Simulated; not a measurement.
# GaS2O8P, a composed functional: a self-consistent calculation at fixed positions

Program: an electronic-structure code (development build), plane waves with its own PAW datasets. The cell is a crystal's, with a point defect. It was generated, and needn't be a real material.

## Input

Lengths are in Å, energies in eV and positions fractional. Keys for the starting density, mixing and convergence are left out.

```yaml
crystal:
  lattice:
    - [-1.945596, 3.314963, 3.657856]
    - [3.987677, -0.014148, 0.062119]
    - [1.920841, 3.454183, -3.79535]
  atoms:
    - { symbol: Ga, position: [0.993398, 0.945747, 0.018827] }
    - { symbol: S, position: [0.364692, 0.901821, 0.624266] }
    - { symbol: S, position: [0.608874, 0.142443, 0.380532] }
    - { symbol: O, position: [0.68773, 0.012377, 0.72168] }
    - { symbol: O, position: [0.327431, 0.998257, 0.327157] }
    - { symbol: O, position: [0.26305, 0.449584, 0.722172] }
    - { symbol: O, position: [0.261638, 0.06759, 0.763484] }
    - { symbol: O, position: [0.764235, 0.928584, 0.281878] }
    - { symbol: O, position: [0.721451, 0.585833, 0.296406] }
    - { symbol: O, position: [0.900585, 0.43058, 0.099209] }
    - { symbol: O, position: [0.104934, 0.595501, 0.895161] }
    - { symbol: P, position: [0.25713, 0.523631, 0.276584] }
kpoints:
  mp_grid: { grid: [4, 5, 4], shift: [0.5, 0.5, 0.5] }
magnetization:
  spin_polarized: false
scf:
  occupations: { method: fermi_dirac }
  lower_state_search: "off"
hamiltonian:
  pseudopotentials: { kind: paw }
  xc:
    exchange: { pbe: { weight: 1.0, kappa: 0.535, mu: 0.1746 } }
    correlation: pbe
basis:
  ecutwfc: 420
```

## Result

- Free energy: -10740.5204 eV per cell, -895.0434 eV per atom (its zero depends on the PAW datasets)
- Energy extrapolated to zero smearing: -10740.4373 eV per cell
- Valence electrons: 78
- k-points at the start of the run: 40
- Spin: not polarised

Electrons near each atom are the smooth valence density's integral over a sphere (radii in Å: Ga 1.40, S 1.32, O 0.95, P 1.39). The spheres may overlap, only waves up to 11 Å⁻¹ are summed, and the values aren't ionic charges.

| Atom | Electrons |
|---|---|
| Ga 1 | 13.15 |
| S 2 | 9.96 |
| S 3 | 9.50 |
| O 4 | 5.91 |
| O 5 | 6.47 |
| O 6 | 5.98 |
| O 7 | 6.23 |
| O 8 | 6.24 |
| O 9 | 6.33 |
| O 10 | 5.85 |
| O 11 | 5.84 |
| P 12 | 5.26 |

Long-wave Fourier components of the smooth valence density, as its integral over the cell times exp(-iG·r), in electrons:

| h k l | d, Å | Re | Im |
|---|---|---|---|
| 0 0 1 | 5.130 | 6.34 | -3.56 |
| 1 0 0 | 4.927 | 7.51 | -3.26 |
| 1 0 -1 | 3.754 | 6.43 | 1.31 |
| 0 1 0 | 3.567 | 12.6 | 4.24 |
| 1 -1 -1 | 3.476 | 11.8 | 0.61 |
| 1 -1 0 | 3.444 | -1.69 | -2.04 |
| 0 1 1 | 3.425 | 1.35 | 4.98 |
| 1 0 1 | 3.382 | 34.2 | -0.69 |
| 0 1 -1 | 2.600 | -3.74 | 2.07 |
| 0 0 2 | 2.565 | -10.6 | 3.14 |
| 1 1 0 | 2.538 | -3.62 | 5.14 |
| 1 -1 -2 | 2.522 | -2.69 | -4.22 |
| 1 -1 1 | 2.486 | -1.42 | -4.80 |
| 2 -1 -1 | 2.479 | -6.29 | -1.92 |

This state isn't known to be the ground state.
